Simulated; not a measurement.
# KFeS2, PBE0: a self-consistent calculation at fixed positions

Program: an electronic-structure code (development build), plane waves with its own PAW datasets. The cell is a known structure type with other elements put in, at an estimated volume. It was generated, and needn't be a real material.

## Input

Lengths are in Å, energies in eV and positions fractional. Keys for the starting density, mixing and convergence are left out.

```yaml
crystal:
  lattice:
    - [1.92356105, 3.33170215, 0.0]
    - [-1.92356105, 3.33170215, 0.0]
    - [0.0, -2.22113477, 6.8170691]
  atoms:
    - { symbol: K, position: [0.0, 0.0, 0.0] }
    - { symbol: Fe, position: [0.5, 0.5, 0.5], spin: 4.0 }
    - { symbol: S, position: [0.2352, 0.2352, 0.7056] }
    - { symbol: S, position: [0.7648, 0.7648, 0.2944] }
kpoints:
  mp_grid: { grid: [6, 6, 3], shift: [0, 0, 0] }
magnetization:
  spin_polarized: true
scf:
  occupations: { method: fermi_dirac }
hamiltonian:
  pseudopotentials: { kind: paw }
  xc: pbe0
basis:
  ecutwfc: 420
```

## Result

- Free energy: -7826.5984 eV per cell, -1956.6496 eV per atom (its zero depends on the PAW datasets)
- Energy extrapolated to zero smearing: -7826.5984 eV per cell
- Valence electrons: 37
- k-points at the start of the run: 34
- Spin: collinear
- Total spin moment of the cell: about 5.0 μB

Electrons near each atom are the smooth valence density's integral over a sphere (radii in Å: K 1.40, Fe 1.40, S 1.32). The spheres may overlap, only waves up to 11 Å⁻¹ are summed, and the values aren't ionic charges. The spin moments are the program's own, from other spheres that don't overlap.

| Atom | Electrons | Spin moment, μB |
|---|---|---|
| K 1 | 7.92 | 0.02 |
| Fe 2 | 14.74 | 4.07 |
| S 3 | 5.31 | 0.32 |
| S 4 | 5.31 | 0.32 |

Long-wave Fourier components of the smooth valence density, as the integral over the cell of the density times exp(-iG·r), in electrons:

| h k l | d, Å | Re | Im |
|---|---|---|---|
| 0 0 1 | 6.817 | -9.73 | 0.00 |
| 0 0 2 | 3.409 | 12.0 | 0.00 |
| 1 1 -1 | 3.288 | -5.63 | 0.00 |
| 0 1 0 | 3.288 | -5.63 | 0.00 |
| 1 0 0 | 3.288 | -5.63 | 0.00 |
| 1 1 0 | 3.168 | 11.0 | 0.00 |
| 0 1 -1 | 3.168 | 11.0 | 0.00 |
| 1 0 -1 | 3.168 | 11.0 | 0.00 |
| 1 1 -2 | 2.791 | 19.7 | 0.00 |
| 0 1 1 | 2.791 | 19.7 | 0.00 |
| 1 0 1 | 2.791 | 19.7 | 0.00 |
| 1 1 1 | 2.583 | -4.13 | 0.00 |
| 0 1 -2 | 2.583 | -4.13 | 0.00 |
| 1 0 -2 | 2.583 | -4.13 | 0.00 |

This state isn't known to be the ground state. A hybrid can settle in a wrong state on a partly filled d or f shell, so these values are doubtful.
